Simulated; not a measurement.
# Co, a composed functional: a self-consistent calculation at fixed positions

Program: an electronic-structure code (development build), plane waves with its own PAW datasets. The cell is a known structure type with other elements put in, at an estimated volume. It was generated, and needn't be a real material.

## Input

Lengths are in Å, energies in eV and positions fractional. Keys for the starting density, mixing and convergence are left out.

```yaml
crystal:
  lattice:
    - [0.0, 1.761077, 1.761077]
    - [1.761077, 0.0, 1.761077]
    - [1.761077, 1.761077, 0.0]
  atoms:
    - { symbol: Co, position: [0.0, 0.0, 0.0] }
kpoints:
  mp_grid: { grid: [9, 9, 9], shift: [0.0, 0.0, 0.0] }
magnetization:
  spin_polarized: false
scf:
  occupations: { method: fermi_dirac, width: 0.0221 }
  lower_state_search: "off"
hamiltonian:
  pseudopotentials: { kind: paw }
  xc: { exchange: r2scan, correlation: pbe }
basis:
  ecutwfc: 500
```

## Result

- Free energy: -5130.3448 eV per cell, -5130.3448 eV per atom (its zero depends on the PAW datasets)
- Energy extrapolated to zero smearing: -5130.3429 eV per cell
- Valence electrons: 17
- k-points at the start of the run: 35
- Spin: not polarised

Electrons near each atom are the smooth valence density's integral over a sphere (radii in Å: Co 1.39). The spheres may overlap, only waves up to 11 Å⁻¹ are summed, and the values aren't ionic charges.

| Atom | Electrons |
|---|---|
| Co 1 | 17.07 |

Long-wave Fourier components of the smooth valence density, as its integral over the cell times exp(-iG·r), in electrons:

| h k l | d, Å | Re | Im |
|---|---|---|---|
| 0 0 1 | 2.034 | 9.66 | 0.00 |
| 0 1 0 | 2.034 | 9.66 | 0.00 |
| 1 0 0 | 2.034 | 9.66 | 0.00 |
| 1 1 1 | 2.034 | 9.66 | 0.00 |
| 0 1 1 | 1.761 | 8.47 | 0.00 |
| 1 0 1 | 1.761 | 8.47 | 0.00 |
| 1 1 0 | 1.761 | 8.47 | 0.00 |
| 0 1 -1 | 1.245 | 5.41 | 0.00 |
| 1 0 -1 | 1.245 | 5.41 | 0.00 |
| 1 1 2 | 1.245 | 5.41 | 0.00 |
| 1 2 1 | 1.245 | 5.41 | 0.00 |
| 1 -1 0 | 1.245 | 5.41 | 0.00 |
| 2 1 1 | 1.245 | 5.41 | 0.00 |
| 0 1 2 | 1.062 | 4.00 | 0.00 |

This state isn't known to be the ground state.
